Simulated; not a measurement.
# Pd2Pb4, a composed functional: a self-consistent calculation at fixed positions

Program: an electronic-structure code (development build), plane waves with its own PAW datasets. The cell is a known structure type with other elements put in, at an estimated volume. It was generated, and needn't be a real material.

## Input

Lengths are in Å, energies in eV and positions fractional. Keys for the starting density, mixing and convergence are left out.

```yaml
crystal:
  lattice:
    - [-3.38722868, 3.38722868, 2.98082261]
    - [3.38722868, -3.38722868, 2.98082261]
    - [3.38722868, 3.38722868, -2.98082261]
  atoms:
    - { symbol: Pd, position: [0.25, 0.25, 0.0], spin: 1.0 }
    - { symbol: Pd, position: [0.75, 0.75, 0.0], spin: 1.0 }
    - { symbol: Pb, position: [0.658, 0.158, 0.816] }
    - { symbol: Pb, position: [0.158, 0.342, 0.5] }
    - { symbol: Pb, position: [0.342, 0.842, 0.184] }
    - { symbol: Pb, position: [0.842, 0.658, 0.5] }
kpoints:
  mp_grid: { grid: [2, 2, 2], shift: [0, 0, 0] }
magnetization:
  spin_polarized: true
scf:
  occupations: { method: fermi_dirac }
hamiltonian:
  pseudopotentials: { kind: paw }
  xc:
    exchange: pbe
    correlation: pbe
    exx: [{ coeff: 0.178, omega: 0.956 }, { coeff: 0.05 }]
basis:
  ecutwfc: 420
```

## Result

The hybrid ran on the mesh above. Its free energy and density were then corrected to a 4×4×4 mesh, by adding the change that a PBE run showed between the two meshes.

- Free energy: -61582.7864 eV per cell, -10263.7977 eV per atom (its zero depends on the PAW datasets)
- Valence electrons: 92
- k-points at the start of the run: 4
- Spin: collinear
- Total spin moment of the cell: about 0.2 μB

Electrons near each atom are the smooth valence density's integral over a sphere (radii in Å: Pd 1.40, Pb 1.40). The spheres may overlap, only waves up to 11 Å⁻¹ are summed, and the values aren't ionic charges. The spin moments are the program's own, from other spheres that don't overlap.

| Atom | Electrons | Spin moment, μB |
|---|---|---|
| Pd 1 | 17.30 | 0.04 |
| Pd 2 | 17.30 | 0.04 |
| Pb 3 | 12.04 | 0.01 |
| Pb 4 | 12.04 | 0.01 |
| Pb 5 | 12.04 | 0.01 |
| Pb 6 | 12.04 | 0.01 |

Long-wave Fourier components of the smooth valence density, as its integral over the cell times exp(-iG·r), in electrons:

| h k l | d, Å | Re | Im |
|---|---|---|---|
| 1 -1 0 | 4.790 | 17.5 | 0.00 |
| 0 0 1 | 4.790 | 17.5 | 0.00 |
| 1 -1 -1 | 3.387 | 12.0 | 0.00 |
| 1 -1 1 | 3.387 | 12.0 | 0.00 |
| 1 1 -1 | 2.981 | 6.47 | 0.00 |
| 0 1 1 | 2.701 | 20.3 | 0.00 |
| 0 1 -2 | 2.701 | -20.3 | 0.00 |
| 1 0 1 | 2.701 | -20.3 | 0.00 |
| 1 0 -2 | 2.701 | 20.3 | 0.00 |
| 1 -2 0 | 2.701 | -20.3 | 0.00 |
| 1 -2 1 | 2.701 | 20.3 | 0.00 |
| 2 -1 0 | 2.701 | 20.3 | 0.00 |
| 2 -1 -1 | 2.701 | -20.3 | 0.00 |
| 0 2 -1 | 2.531 | -27.3 | 0.00 |

This state isn't known to be the ground state.
